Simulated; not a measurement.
# Yb4Ga4Mg2, r2SCAN: a self-consistent calculation at fixed positions

Program: an electronic-structure code (development build), plane waves with its own PAW datasets. The cell is a known structure type with other elements put in, then strained and with its atoms displaced. It was generated, and needn't be a real material.

## Input

Lengths are in Å, energies in eV and positions fractional. Keys for the starting density, mixing and convergence are left out.

```yaml
crystal:
  lattice:
    - [7.222386, -0.121527, -0.261384]
    - [-0.121527, 7.339179, 0.071022]
    - [-0.143026, 0.038862, 4.152338]
  atoms:
    - { symbol: Yb, position: [0.173702, 0.683808, 0.444099] }
    - { symbol: Yb, position: [0.337219, 0.147565, 0.520385] }
    - { symbol: Yb, position: [0.836578, 0.322616, 0.506577] }
    - { symbol: Yb, position: [0.662089, 0.811883, 0.536602] }
    - { symbol: Ga, position: [0.35595, 0.876589, 0.004086] }
    - { symbol: Ga, position: [0.125379, 0.36351, 0.004245] }
    - { symbol: Ga, position: [0.606136, 0.108, 0.965795] }
    - { symbol: Ga, position: [0.885785, 0.628737, 0.984848] }
    - { symbol: Mg, position: [0.006238, 0.001364, 0.949795] }
    - { symbol: Mg, position: [0.508002, 0.48654, 0.011613] }
kpoints:
  mp_grid: { grid: [3, 3, 4], shift: [0.0, 0.5, 0.0] }
magnetization:
  spin_polarized: false
scf:
  occupations: { method: fermi_dirac }
  lower_state_search: standard
hamiltonian:
  pseudopotentials: { kind: paw }
  xc: r2scan
basis:
  ecutwfc: 500
```

## Result

- Free energy: -74241.0830 eV per cell, -7424.1083 eV per atom (its zero depends on the PAW datasets)
- Energy extrapolated to zero smearing: -74240.8293 eV per cell
- Valence electrons: 168
- k-points at the start of the run: 19
- Spin: not polarised

Electrons near each atom are the smooth valence density's integral over a sphere (radii in Å: Yb 1.40, Ga 1.40, Mg 1.40). The spheres may overlap, only waves up to 11 Å⁻¹ are summed, and the values aren't ionic charges.

| Atom | Electrons |
|---|---|
| Yb 1 | 22.11 |
| Yb 2 | 22.14 |
| Yb 3 | 22.04 |
| Yb 4 | 22.07 |
| Ga 5 | 12.36 |
| Ga 6 | 12.14 |
| Ga 7 | 12.27 |
| Ga 8 | 12.22 |
| Mg 9 | 9.00 |
| Mg 10 | 8.89 |

Long-wave Fourier components of the smooth valence density, as its integral over the cell times exp(-iG·r), in electrons:

| h k l | d, Å | Re | Im |
|---|---|---|---|
| 0 1 0 | 7.335 | 4.84 | 2.79 |
| 1 0 0 | 7.206 | -0.81 | -3.33 |
| 1 -1 0 | 5.226 | -26.5 | -5.09 |
| 1 1 0 | 5.059 | -23.4 | -6.65 |
| 0 0 1 | 4.144 | -17.2 | 5.69 |
| 1 0 -1 | 3.706 | 11.9 | 1.62 |
| 0 2 0 | 3.668 | -25.8 | -2.47 |
| 0 1 1 | 3.635 | 3.44 | 7.70 |
| 2 0 0 | 3.603 | -18.7 | -0.28 |
| 0 1 -1 | 3.582 | -6.63 | -10.5 |
| 1 0 1 | 3.488 | -8.11 | -6.18 |
| 1 -1 -1 | 3.352 | 13.5 | -9.06 |
| 1 -2 0 | 3.312 | 16.3 | -6.22 |
| 2 -1 0 | 3.276 | -27.3 | 7.12 |

This state isn't known to be the ground state.
